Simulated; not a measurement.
# Ni4O8H4, PBE +U: a self-consistent calculation at fixed positions

Program: an electronic-structure code (development build), plane waves with its own PAW datasets. The cell is a known structure type with other elements put in, at an estimated volume. It was generated, and needn't be a real material.

## Input

Lengths are in Å, energies in eV and positions fractional. Keys for the starting density, mixing and convergence are left out.

```yaml
crystal:
  lattice:
    - [9.53903195, 0.0, 0.0]
    - [0.0, 4.21382492, 0.0]
    - [0.0, 0.0, 2.90117727]
  atoms:
    - { symbol: Ni, position: [0.0, 0.262, 0.0], spin: 2.0 }
    - { symbol: Ni, position: [0.5, 0.262, 0.0], spin: 2.0 }
    - { symbol: Ni, position: [0.25, 0.738, 0.5], spin: -2.0 }
    - { symbol: Ni, position: [0.75, 0.738, 0.5], spin: -2.0 }
    - { symbol: O, position: [0.1725, 0.509, 0.0] }
    - { symbol: O, position: [0.6725, 0.509, 0.0] }
    - { symbol: O, position: [0.4225, 0.491, 0.5] }
    - { symbol: O, position: [0.9225, 0.491, 0.5] }
    - { symbol: O, position: [0.318, 0.015, 0.0] }
    - { symbol: O, position: [0.818, 0.015, 0.0] }
    - { symbol: O, position: [0.068, 0.985, 0.5] }
    - { symbol: O, position: [0.568, 0.985, 0.5] }
    - { symbol: H, position: [0.2365, 0.215, 0.0] }
    - { symbol: H, position: [0.7365, 0.215, 0.0] }
    - { symbol: H, position: [0.4865, 0.785, 0.5] }
    - { symbol: H, position: [0.9865, 0.785, 0.5] }
kpoints:
  mp_grid: { grid: [2, 4, 6], shift: [0.0, 0.5, 0.0] }
magnetization:
  spin_polarized: true
scf:
  occupations: { method: fermi_dirac }
hamiltonian:
  pseudopotentials: { kind: paw }
  xc: pbe
  hubbard:
    projectors: all-electron-ortho-atomic
    sites: [{ species: Ni, l: d, u_eff: 2.29 }]
basis:
  ecutwfc: 420
```

## Result

- Free energy: -27951.0137 eV per cell, -1746.9384 eV per atom (its zero depends on the PAW datasets)
- Energy extrapolated to zero smearing: -27950.9643 eV per cell
- Valence electrons: 124
- k-points at the start of the run: 16
- Spin: collinear
- Total spin moment of the cell: about -4.0 μB

Electrons near each atom are the smooth valence density's integral over a sphere (radii in Å: Ni 1.38, O 0.95, H 0.66). The spheres may overlap, only waves up to 11 Å⁻¹ are summed, and the values aren't ionic charges. The spin moments are the program's own, from other spheres that don't overlap.

| Atom | Electrons | Spin moment, μB |
|---|---|---|
| Ni 1 | 18.42 | -0.95 |
| Ni 2 | 18.42 | -0.95 |
| Ni 3 | 18.42 | -0.95 |
| Ni 4 | 18.42 | -0.95 |
| O 5 | 5.71 | 0.01 |
| O 6 | 5.71 | 0.01 |
| O 7 | 5.71 | 0.01 |
| O 8 | 5.71 | 0.01 |
| O 9 | 5.74 | -0.02 |
| O 10 | 5.74 | -0.02 |
| O 11 | 5.74 | -0.02 |
| O 12 | 5.74 | -0.02 |
| H 13 | 0.79 | 0.00 |
| H 14 | 0.79 | 0.00 |
| H 15 | 0.79 | 0.00 |
| H 16 | 0.79 | 0.00 |

Long-wave Fourier components of the smooth valence density, as the integral over the cell of the density times exp(-iG·r), in electrons:

| h k l | d, Å | Re | Im |
|---|---|---|---|
| 0 1 0 | 4.214 | -4.07 | 0.00 |
| 2 1 0 | 3.158 | 1.85 | -52.0 |
| 2 -1 0 | 3.158 | -1.85 | 52.0 |
| 2 0 1 | 2.479 | 28.2 | -1.46 |
| 2 0 -1 | 2.479 | 28.2 | -1.46 |
| 0 1 1 | 2.390 | 0.00 | -49.5 |
| 0 1 -1 | 2.390 | 0.00 | -49.5 |
| 4 0 0 | 2.385 | 41.5 | -0.44 |
| 2 1 1 | 2.136 | -4.83 | 20.6 |
| 2 1 -1 | 2.136 | -4.83 | 20.6 |
| 2 -1 1 | 2.136 | -4.83 | 20.6 |
| 2 -1 -1 | 2.136 | -4.83 | 20.6 |
| 0 2 0 | 2.107 | -18.8 | 0.00 |
| 4 1 0 | 2.075 | -0.10 | -24.0 |

This state isn't known to be the ground state.
